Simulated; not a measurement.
# Rb2PtBr6, PBE: a self-consistent calculation at fixed positions

Program: an electronic-structure code (development build), plane waves with its own PAW datasets. The cell is a known structure type with other elements put in, then strained and with its atoms displaced. It was generated, and needn't be a real material.

## Input

Lengths are in Å, energies in eV and positions fractional. Keys for the starting density, mixing and convergence are left out.

```yaml
crystal:
  lattice:
    - [0.088293, 4.914377, 5.056233]
    - [5.185915, 0.025821, 5.118706]
    - [5.204757, 4.995692, 0.006979]
  atoms:
    - { symbol: Rb, position: [0.274732, 0.258226, 0.20641] }
    - { symbol: Rb, position: [0.71492, 0.763274, 0.783736] }
    - { symbol: Pt, position: [0.007153, 0.953791, 0.041805] }
    - { symbol: Br, position: [0.764501, 0.247659, 0.230017] }
    - { symbol: Br, position: [0.24787, 0.765377, 0.211003] }
    - { symbol: Br, position: [0.247511, 0.73091, 0.799235] }
    - { symbol: Br, position: [0.770032, 0.279029, 0.681237] }
    - { symbol: Br, position: [0.21997, 0.22486, 0.799366] }
    - { symbol: Br, position: [0.678546, 0.742452, 0.296845] }
kpoints:
  mp_grid: { grid: [3, 3, 3], shift: [0.5, 0.5, 0.0] }
magnetization:
  spin_polarized: false
scf:
  occupations: { method: gaussian, width: 0.0433 }
  lower_state_search: "off"
hamiltonian:
  pseudopotentials: { kind: paw }
  xc: pbe
basis:
  ecutwfc: 420
```

## Result

- Free energy: -35762.2481 eV per cell, -3973.5831 eV per atom (its zero depends on the PAW datasets)
- Energy extrapolated to zero smearing: -35762.2481 eV per cell
- Valence electrons: 78
- k-points at the start of the run: 14
- Spin: not polarised

Electrons near each atom are the smooth valence density's integral over a sphere (radii in Å: Rb 1.40, Pt 1.40, Br 1.40). The spheres may overlap, only waves up to 11 Å⁻¹ are summed, and the values aren't ionic charges.

| Atom | Electrons |
|---|---|
| Rb 1 | 7.48 |
| Rb 2 | 7.47 |
| Pt 3 | 17.34 |
| Br 4 | 6.10 |
| Br 5 | 6.77 |
| Br 6 | 6.17 |
| Br 7 | 6.02 |
| Br 8 | 6.09 |
| Br 9 | 6.02 |

Long-wave Fourier components of the smooth valence density, as its integral over the cell times exp(-iG·r), in electrons:

| h k l | d, Å | Re | Im |
|---|---|---|---|
| 1 1 1 | 5.884 | 15.0 | -0.29 |
| 0 0 1 | 5.876 | 19.8 | -4.45 |
| 0 1 0 | 5.845 | 14.6 | 4.37 |
| 1 0 0 | 5.750 | 12.7 | -1.14 |
| 0 1 1 | 5.150 | 12.1 | 1.15 |
| 1 1 0 | 5.083 | 12.3 | -1.88 |
| 1 0 1 | 4.941 | 11.1 | -9.21 |
| 1 2 1 | 3.643 | 14.6 | 0.94 |
| 1 1 2 | 3.604 | 15.1 | -6.95 |
| 1 0 -1 | 3.593 | 14.7 | -4.95 |
| 0 1 -1 | 3.563 | 13.7 | 7.18 |
| 1 -1 0 | 3.528 | 13.4 | -1.37 |
| 2 1 1 | 3.523 | 15.4 | -4.93 |
| 1 2 2 | 3.117 | 11.9 | 0.11 |

This state isn't known to be the ground state.
